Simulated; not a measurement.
# Zr2Pd6Si6, r2SCAN: a self-consistent calculation at fixed positions

Program: an electronic-structure code (development build), plane waves with its own PAW datasets. The cell is strained, with displaced atoms. It was generated, and needn't be a real material.

## Input

Lengths are in Å, energies in eV and positions fractional. Keys for the starting density, mixing and convergence are left out.

```yaml
crystal:
  lattice:
    - [3.844158, 0.019929, -0.118271]
    - [1.881436, -7.618448, -0.082444]
    - [0.218352, -0.0211, -6.739268]
  atoms:
    - { symbol: Zr, position: [0.053988, 0.975027, 0.765704] }
    - { symbol: Zr, position: [0.965482, 0.005096, 0.226401] }
    - { symbol: Pd, position: [0.148649, 0.642876, 0.441293] }
    - { symbol: Pd, position: [0.748675, 0.361941, 0.974278] }
    - { symbol: Pd, position: [0.818599, 0.345211, 0.529048] }
    - { symbol: Pd, position: [0.152031, 0.612616, 0.050791] }
    - { symbol: Pd, position: [0.621826, 0.68685, 0.765359] }
    - { symbol: Pd, position: [0.333176, 0.338195, 0.221755] }
    - { symbol: Si, position: [0.409814, 0.180783, 0.976967] }
    - { symbol: Si, position: [0.562643, 0.884847, 0.452989] }
    - { symbol: Si, position: [0.597104, 0.868238, 0.016568] }
    - { symbol: Si, position: [0.462158, 0.13778, 0.501246] }
    - { symbol: Si, position: [0.264549, 0.465987, 0.751815] }
    - { symbol: Si, position: [0.768599, 0.517279, 0.205799] }
kpoints:
  mp_grid: { grid: [5, 3, 3], shift: [0.5, 0.0, 0.5] }
magnetization:
  spin_polarized: false
scf:
  occupations: { method: fermi_dirac }
  lower_state_search: "off"
hamiltonian:
  pseudopotentials: { kind: paw }
  xc: r2scan
basis:
  ecutwfc: 500
```

## Result

- Free energy: -54140.7481 eV per cell, -3867.1963 eV per atom (its zero depends on the PAW datasets)
- Energy extrapolated to zero smearing: -54140.6957 eV per cell
- Valence electrons: 156
- k-points at the start of the run: 23
- Spin: not polarised

Electrons near each atom are the smooth valence density's integral over a sphere (radii in Å: Zr 1.40, Pd 1.40, Si 1.40). The spheres may overlap, only waves up to 11 Å⁻¹ are summed, and the values aren't ionic charges.

| Atom | Electrons |
|---|---|
| Zr 1 | 10.14 |
| Zr 2 | 10.36 |
| Pd 3 | 17.50 |
| Pd 4 | 18.35 |
| Pd 5 | 17.55 |
| Pd 6 | 18.13 |
| Pd 7 | 17.74 |
| Pd 8 | 18.40 |
| Si 9 | 4.59 |
| Si 10 | 4.04 |
| Si 11 | 4.06 |
| Si 12 | 4.09 |
| Si 13 | 3.80 |
| Si 14 | 5.10 |

Long-wave Fourier components of the smooth valence density, as its integral over the cell times exp(-iG·r), in electrons:

| h k l | d, Å | Re | Im |
|---|---|---|---|
| 0 1 0 | 7.628 | -35.8 | -1.29 |
| 0 0 1 | 6.729 | 8.25 | -5.88 |
| 0 1 1 | 5.063 | -19.7 | 3.60 |
| 0 1 -1 | 5.030 | 10.5 | -6.91 |
| 0 2 0 | 3.814 | -6.91 | 4.50 |
| 1 0 0 | 3.732 | 12.8 | 1.06 |
| 1 1 0 | 3.713 | 18.2 | 6.67 |
| 0 0 2 | 3.365 | 9.04 | -1.98 |
| 1 0 1 | 3.349 | -29.1 | -7.17 |
| 1 1 1 | 3.341 | 34.9 | 6.90 |
| 0 2 1 | 3.328 | 11.2 | -2.59 |
| 0 2 -1 | 3.309 | 1.12 | 6.59 |
| 1 0 -1 | 3.184 | 17.9 | 6.93 |
| 1 1 -1 | 3.168 | -31.7 | 0.77 |

This state isn't known to be the ground state.
